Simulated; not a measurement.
# Th2Cl8, a composed functional: a self-consistent calculation at fixed positions

Program: an electronic-structure code (development build), plane waves with its own PAW datasets. The cell is a known structure type with other elements put in, at an estimated volume. It was generated, and needn't be a real material.

## Input

Lengths are in Å, energies in eV and positions fractional. Keys for the starting density, mixing and convergence are left out.

```yaml
crystal:
  lattice:
    - [-4.340898, 4.340898, 3.870403]
    - [4.340898, -4.340898, 3.870403]
    - [4.340898, 4.340898, -3.870403]
  atoms:
    - { symbol: Th, position: [0.125, 0.875, 0.25] }
    - { symbol: Th, position: [0.875, 0.125, 0.75] }
    - { symbol: Cl, position: [0.357, 0.796, 0.561] }
    - { symbol: Cl, position: [0.796, 0.735, 0.439] }
    - { symbol: Cl, position: [0.735, 0.796, 0.939] }
    - { symbol: Cl, position: [0.796, 0.357, 0.061] }
    - { symbol: Cl, position: [0.643, 0.204, 0.439] }
    - { symbol: Cl, position: [0.204, 0.643, 0.939] }
    - { symbol: Cl, position: [0.265, 0.204, 0.061] }
    - { symbol: Cl, position: [0.204, 0.265, 0.561] }
kpoints:
  mp_grid: { grid: [2, 2, 2], shift: [0, 0, 0] }
magnetization:
  spin_polarized: false
scf:
  occupations: { method: methfessel_paxton, width: 0.2718 }
hamiltonian:
  pseudopotentials: { kind: paw }
  xc:
    exchange: pbe
    correlation: pbe
    exx: { coeff: 0.174, omega: 0.269 }
basis:
  ecutwfc: 420
```

## Result

The hybrid ran on the mesh above. Its free energy and density were then corrected to a 3×3×3 mesh, by adding the change that a PBE run showed between the two meshes.

- Free energy: -35132.1219 eV per cell, -3513.2122 eV per atom (its zero depends on the PAW datasets)
- Valence electrons: 80
- k-points at the start of the run: 4
- Spin: not polarised

Electrons near each atom are the smooth valence density's integral over a sphere (radii in Å: Th 1.40, Cl 1.28). The spheres may overlap, only waves up to 11 Å⁻¹ are summed, and the values aren't ionic charges.

| Atom | Electrons |
|---|---|
| Th 1 | 8.30 |
| Th 2 | 8.30 |
| Cl 3 | 6.23 |
| Cl 4 | 6.23 |
| Cl 5 | 6.23 |
| Cl 6 | 6.23 |
| Cl 7 | 6.23 |
| Cl 8 | 6.23 |
| Cl 9 | 6.23 |
| Cl 10 | 6.23 |

Long-wave Fourier components of the smooth valence density, as its integral over the cell times exp(-iG·r), in electrons:

| h k l | d, Å | Re | Im |
|---|---|---|---|
| 0 1 0 | 5.778 | 9.88 | 0.00 |
| 0 1 -1 | 5.778 | -9.88 | 0.00 |
| 1 0 0 | 5.778 | 9.88 | 0.00 |
| 1 0 -1 | 5.778 | 9.88 | 0.00 |
| 1 -1 1 | 4.341 | -18.2 | 0.00 |
| 1 -1 -1 | 4.341 | 18.2 | 0.00 |
| 2 -1 0 | 3.470 | 2.68 | 0.00 |
| 2 -1 -1 | 3.470 | -2.68 | 0.00 |
| 0 1 1 | 3.470 | -2.68 | 0.00 |
| 0 1 -2 | 3.470 | 2.68 | 0.00 |
| 1 0 1 | 3.470 | 2.68 | 0.00 |
| 1 0 -2 | 3.470 | 2.68 | 0.00 |
| 1 -2 0 | 3.470 | 2.68 | 0.00 |
| 1 -2 1 | 3.470 | 2.68 | 0.00 |

This state isn't known to be the ground state.
